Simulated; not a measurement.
# Ge2Fe2, r2SCAN0: a self-consistent calculation at fixed positions

Program: an electronic-structure code (development build), plane waves with its own PAW datasets. The cell is a known structure type with other elements put in, at an estimated volume. It was generated, and needn't be a real material.

## Input

Lengths are in Å, energies in eV and positions fractional. Keys for the starting density, mixing and convergence are left out.

```yaml
crystal:
  lattice:
    - [3.67240728, 4.57507735, 0.0]
    - [3.67240728, -4.57507735, 0.0]
    - [0.0, 0.0, -6.72273027]
  atoms:
    - { symbol: Ge, position: [0.41, 0.59, 0.75] }
    - { symbol: Ge, position: [0.59, 0.41, 0.25] }
    - { symbol: Fe, position: [0.1418, 0.8582, 0.75], spin: 4.0 }
    - { symbol: Fe, position: [0.8582, 0.1418, 0.25], spin: -4.0 }
kpoints:
  mp_grid: { grid: [3, 3, 3], shift: [0, 0, 0] }
magnetization:
  spin_polarized: true
scf:
  occupations: { method: fermi_dirac }
hamiltonian:
  pseudopotentials: { kind: paw }
  xc: r2scan0
basis:
  ecutwfc: 500
```

## Result

- Free energy: -17562.2397 eV per cell, -4390.5599 eV per atom (its zero depends on the PAW datasets)
- Energy extrapolated to zero smearing: -17562.2397 eV per cell
- Valence electrons: 60
- k-points at the start of the run: 8
- Spin: collinear
- Total spin moment of the cell: about 0.0 μB

Electrons near each atom are the smooth valence density's integral over a sphere (radii in Å: Ge 1.40, Fe 1.40). The spheres may overlap, only waves up to 11 Å⁻¹ are summed, and the values aren't ionic charges. The spin moments are the program's own, from other spheres that don't overlap.

| Atom | Electrons | Spin moment, μB |
|---|---|---|
| Ge 1 | 12.54 | -0.49 |
| Ge 2 | 12.54 | 0.49 |
| Fe 3 | 14.75 | 3.61 |
| Fe 4 | 14.75 | -3.61 |

Long-wave Fourier components of the smooth valence density, as its integral over the cell times exp(-iG·r), in electrons:

| h k l | d, Å | Re | Im |
|---|---|---|---|
| 0 1 0 | 5.728 | -3.22 | 0.00 |
| 1 0 0 | 5.728 | -3.22 | 0.00 |
| 1 -1 0 | 4.575 | 3.97 | 0.00 |
| 0 1 1 | 4.360 | -32.8 | 0.00 |
| 0 1 -1 | 4.360 | 32.8 | 0.00 |
| 1 0 1 | 4.360 | 32.8 | 0.00 |
| 1 0 -1 | 4.360 | -32.8 | 0.00 |
| 1 -1 1 | 3.782 | 4.90 | 0.00 |
| 1 -1 -1 | 3.782 | -4.90 | 0.00 |
| 1 1 0 | 3.672 | 46.3 | 0.00 |
| 0 0 2 | 3.361 | -44.2 | 0.00 |
| 0 1 2 | 2.899 | 1.97 | 0.00 |
| 0 1 -2 | 2.899 | 1.97 | 0.00 |
| 1 0 2 | 2.899 | 1.97 | 0.00 |

This state isn't known to be the ground state.
